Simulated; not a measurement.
# Mg2Bi2Ca, a composed functional: a self-consistent calculation at fixed positions

Program: an electronic-structure code (development build), plane waves with its own PAW datasets. The cell is strained, with displaced atoms. It was generated, and needn't be a real material.

## Input

Lengths are in Å, energies in eV and positions fractional. Keys for the starting density, mixing and convergence are left out.

```yaml
crystal:
  lattice:
    - [2.384614, 4.111993, -0.003067]
    - [-2.376802, 4.107483, -0.008944]
    - [0.009542, -0.01126, 7.741783]
  atoms:
    - { symbol: Mg, position: [0.351652, 0.324683, 0.646653] }
    - { symbol: Mg, position: [0.70548, 0.601153, 0.367085] }
    - { symbol: Bi, position: [0.292929, 0.353367, 0.261076] }
    - { symbol: Bi, position: [0.657374, 0.660984, 0.7884] }
    - { symbol: Ca, position: [0.92585, 0.014519, 0.014808] }
kpoints:
  mp_grid: { grid: [5, 5, 3], shift: [0.0, 0.5, 0.0] }
magnetization:
  spin_polarized: false
scf:
  occupations: { method: fermi_dirac, width: 0.0658 }
  lower_state_search: "off"
hamiltonian:
  pseudopotentials: { kind: paw }
  xc: { exchange: rpw86, correlation: lda }
basis:
  ecutwfc: 420
```

## Result

- Free energy: -30912.4772 eV per cell, -6182.4954 eV per atom (its zero depends on the PAW datasets)
- Energy extrapolated to zero smearing: -30912.4771 eV per cell
- Valence electrons: 60
- k-points at the start of the run: 38
- Spin: not polarised

Electrons near each atom are the smooth valence density's integral over a sphere (radii in Å: Mg 1.40, Bi 1.40, Ca 1.40). The spheres may overlap, only waves up to 11 Å⁻¹ are summed, and the values aren't ionic charges.

| Atom | Electrons |
|---|---|
| Mg 1 | 8.87 |
| Mg 2 | 8.95 |
| Bi 3 | 13.15 |
| Bi 4 | 13.09 |
| Ca 5 | 8.43 |

Long-wave Fourier components of the smooth valence density, as its integral over the cell times exp(-iG·r), in electrons:

| h k l | d, Å | Re | Im |
|---|---|---|---|
| 0 0 1 | 7.742 | -0.71 | -0.64 |
| 1 0 0 | 4.123 | -9.40 | 3.01 |
| 0 1 0 | 4.117 | -15.1 | -2.47 |
| 1 1 0 | 4.110 | -10.7 | 1.02 |
| 0 0 2 | 3.871 | -15.3 | 5.10 |
| 1 0 1 | 3.640 | 2.39 | -0.92 |
| 0 1 -1 | 3.640 | 18.6 | 0.91 |
| 1 0 -1 | 3.638 | 15.3 | 9.45 |
| 1 1 -1 | 3.634 | 3.72 | -0.21 |
| 0 1 1 | 3.629 | 5.06 | 5.02 |
| 1 1 1 | 3.626 | 14.8 | 1.04 |
| 0 1 -2 | 2.825 | 26.7 | 7.02 |
| 1 0 2 | 2.823 | -1.83 | 3.83 |
| 1 1 -2 | 2.822 | -1.93 | 3.44 |

This state isn't known to be the ground state.
